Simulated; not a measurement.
# SrAu5, r2SCAN: a self-consistent calculation at fixed positions

Program: an electronic-structure code (development build), plane waves with its own PAW datasets. The cell is strained, with displaced atoms. It was generated, and needn't be a real material.

## Input

Lengths are in Å, energies in eV and positions fractional. Keys for the starting density, mixing and convergence are left out.

```yaml
crystal:
  lattice:
    - [2.767035, 4.962949, -0.137434]
    - [-2.948878, 5.067937, -0.171012]
    - [0.027545, -0.146085, 4.632075]
  atoms:
    - { symbol: Sr, position: [0.984086, 0.009767, 0.979508] }
    - { symbol: Au, position: [0.40169, 0.309757, 0.030435] }
    - { symbol: Au, position: [0.600176, 0.716274, 0.938933] }
    - { symbol: Au, position: [0.535038, 0.49981, 0.494408] }
    - { symbol: Au, position: [0.472626, 0.022797, 0.564658] }
    - { symbol: Au, position: [0.015201, 0.482515, 0.517548] }
kpoints:
  mp_grid: { grid: [4, 4, 4], shift: [0.5, 0.5, 0.5] }
magnetization:
  spin_polarized: false
scf:
  occupations: { method: cold, width: 0.029 }
  lower_state_search: "off"
hamiltonian:
  pseudopotentials: { kind: paw }
  xc: r2scan
basis:
  ecutwfc: 500
```

## Result

- Free energy: -69373.6440 eV per cell, -11562.2740 eV per atom (its zero depends on the PAW datasets)
- Energy extrapolated to zero smearing: -69373.6438 eV per cell
- Valence electrons: 105
- k-points at the start of the run: 32
- Spin: not polarised

Electrons near each atom are the smooth valence density's integral over a sphere (radii in Å: Sr 1.40, Au 1.40). The spheres may overlap, only waves up to 11 Å⁻¹ are summed, and the values aren't ionic charges.

| Atom | Electrons |
|---|---|
| Sr 1 | 8.00 |
| Au 2 | 17.97 |
| Au 3 | 18.11 |
| Au 4 | 18.01 |
| Au 5 | 18.09 |
| Au 6 | 17.87 |

Long-wave Fourier components of the smooth valence density, as the integral over the cell of the density times exp(-iG·r), in electrons:

| h k l | d, Å | Re | Im |
|---|---|---|---|
| 0 1 0 | 5.040 | -18.0 | -3.75 |
| 1 1 0 | 5.006 | -19.3 | -2.96 |
| 1 0 0 | 4.887 | -33.7 | 0.10 |
| 0 0 1 | 4.625 | -8.66 | 10.9 |
| 1 1 -1 | 3.507 | 2.67 | 12.9 |
| 0 1 -1 | 3.478 | 18.5 | -2.02 |
| 1 0 -1 | 3.396 | -0.22 | 5.07 |
| 0 1 1 | 3.342 | 5.82 | 7.32 |
| 1 0 1 | 3.324 | -6.58 | -3.70 |
| 1 1 1 | 3.297 | 15.9 | -2.72 |
| 1 2 0 | 2.928 | 15.8 | 1.22 |
| 1 -1 0 | 2.856 | 11.1 | -1.60 |
| 2 1 0 | 2.837 | 11.9 | 6.73 |
| 1 2 -1 | 2.543 | 31.3 | -7.43 |

This state isn't known to be the ground state.
